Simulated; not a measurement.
# Y2Ga2Au2, PBE: a self-consistent calculation at fixed positions

Program: an electronic-structure code (development build), plane waves with its own PAW datasets. The cell is a known structure type with other elements put in, at an estimated volume. It was generated, and needn't be a real material.

## Input

Lengths are in Å, energies in eV and positions fractional. Keys for the starting density, mixing and convergence are left out.

```yaml
crystal:
  lattice:
    - [2.206824, 3.82233, 0.0]
    - [-2.206824, 3.82233, 0.0]
    - [0.0, 0.0, 7.204509]
  atoms:
    - { symbol: "Y", position: [0.0, 0.0, 0.02326] }
    - { symbol: "Y", position: [0.0, 0.0, 0.52326] }
    - { symbol: Ga, position: [0.6667, 0.6666, 0.8014] }
    - { symbol: Ga, position: [0.3334, 0.3333, 0.3014] }
    - { symbol: Au, position: [0.6667, 0.6666, 0.22] }
    - { symbol: Au, position: [0.3334, 0.3333, 0.72] }
kpoints:
  mp_grid: { grid: [5, 5, 3], shift: [0.0, 0.0, 0.5] }
magnetization:
  spin_polarized: false
scf:
  occupations: { method: fermi_dirac }
  lower_state_search: "off"
hamiltonian:
  pseudopotentials: { kind: paw }
  xc: pbe
basis:
  ecutwfc: 420
```

## Result

- Free energy: -41566.6706 eV per cell, -6927.7784 eV per atom (its zero depends on the PAW datasets)
- Energy extrapolated to zero smearing: -41566.5909 eV per cell
- Valence electrons: 86
- k-points at the start of the run: 24
- Spin: not polarised

Electrons near each atom are the smooth valence density's integral over a sphere (radii in Å: Y 1.40, Ga 1.40, Au 1.40). The spheres may overlap, only waves up to 11 Å⁻¹ are summed, and the values aren't ionic charges.

| Atom | Electrons |
|---|---|
| Y 1 | 8.92 |
| Y 2 | 8.92 |
| Ga 3 | 12.22 |
| Ga 4 | 12.22 |
| Au 5 | 18.06 |
| Au 6 | 18.06 |

Long-wave Fourier components of the smooth valence density, as its integral over the cell times exp(-iG·r), in electrons:

| h k l | d, Å | Re | Im |
|---|---|---|---|
| 1 0 0 | 3.822 | -10.9 | 0.01 |
| 0 1 0 | 3.822 | -10.9 | -0.01 |
| 1 1 0 | 3.822 | -10.9 | 0.00 |
| 0 0 2 | 3.602 | -28.8 | -1.59 |
| 1 0 1 | 3.377 | 6.03 | 9.52 |
| 1 0 -1 | 3.377 | -6.02 | 9.52 |
| 0 1 1 | 3.377 | 6.02 | 9.52 |
| 0 1 -1 | 3.377 | -6.03 | 9.52 |
| 1 1 1 | 3.377 | -6.03 | -9.52 |
| 1 1 -1 | 3.377 | 6.03 | -9.52 |
| 0 1 2 | 2.622 | 24.6 | -3.86 |
| 0 1 -2 | 2.622 | 24.6 | 3.86 |
| 1 0 2 | 2.622 | 24.6 | -3.86 |
| 1 0 -2 | 2.622 | 24.6 | 3.86 |

This state isn't known to be the ground state.
